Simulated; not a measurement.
# MnI2, a composed functional: a self-consistent calculation at fixed positions

Program: an electronic-structure code (development build), plane waves with its own PAW datasets. The cell is strained, with displaced atoms. It was generated, and needn't be a real material.

## Input

Lengths are in Å, energies in eV and positions fractional. Keys for the starting density, mixing and convergence are left out.

```yaml
crystal:
  lattice:
    - [4.128734, -0.049674, 0.02111]
    - [-2.107386, 3.778757, -0.015015]
    - [0.034609, -0.008443, 7.06707]
  atoms:
    - { symbol: Mn, position: [0.992284, 0.976211, 0.994049], spin: 4.5 }
    - { symbol: I, position: [0.310071, 0.649645, 0.254166], spin: 0.0 }
    - { symbol: I, position: [0.545643, 0.246751, 0.74423], spin: 0.0 }
kpoints:
  mp_grid: { grid: [3, 3, 2], shift: [0, 0, 0] }
magnetization:
  spin_polarized: true
scf:
  occupations: { method: methfessel_paxton, width: 0.0412 }
hamiltonian:
  pseudopotentials: { kind: paw }
  xc: { exchange: pbesol, correlation: pbesol, exx: { coeff: 0.255 } }
basis:
  ecutwfc: 420
```

## Result

The hybrid ran on the mesh above. Its free energy and density were then corrected to a 5×5×3 mesh, by adding the change that a PBEsol run showed between the two meshes.

- Free energy: -18797.6891 eV per cell, -6265.8964 eV per atom (its zero depends on the PAW datasets)
- Valence electrons: 49
- k-points at the start of the run: 10
- Spin: collinear
- Total spin moment of the cell: about 5.0 μB

Electrons near each atom are the smooth valence density's integral over a sphere (radii in Å: Mn 1.40, I 1.40). The spheres may overlap, only waves up to 11 Å⁻¹ are summed, and the values aren't ionic charges. The spin moments are the program's own, from other spheres that don't overlap.

| Atom | Electrons | Spin moment, μB |
|---|---|---|
| Mn 1 | 13.63 | 4.55 |
| I 2 | 15.08 | 0.05 |
| I 3 | 15.12 | 0.05 |

Long-wave Fourier components of the smooth valence density, as its integral over the cell times exp(-iG·r), in electrons:

| h k l | d, Å | Re | Im |
|---|---|---|---|
| 0 0 1 | 7.067 | 12.7 | 0.49 |
| 0 1 0 | 3.753 | 4.53 | -0.60 |
| 1 -1 0 | 3.653 | 1.43 | -2.42 |
| 1 0 0 | 3.582 | -4.23 | -7.01 |
| 0 0 2 | 3.533 | -11.8 | 0.61 |
| 0 1 -1 | 3.318 | -8.96 | -5.35 |
| 0 1 1 | 3.312 | 30.6 | 8.84 |
| 1 -1 1 | 3.259 | 30.4 | 1.94 |
| 1 -1 -1 | 3.232 | -8.54 | -3.86 |
| 1 0 1 | 3.205 | -1.90 | -5.30 |
| 1 0 -1 | 3.185 | 23.8 | 6.50 |
| 0 1 -2 | 2.575 | 15.1 | 2.59 |
| 0 1 2 | 2.570 | 13.1 | 3.49 |
| 1 -1 2 | 2.553 | 15.6 | 0.64 |

This state isn't known to be the ground state.
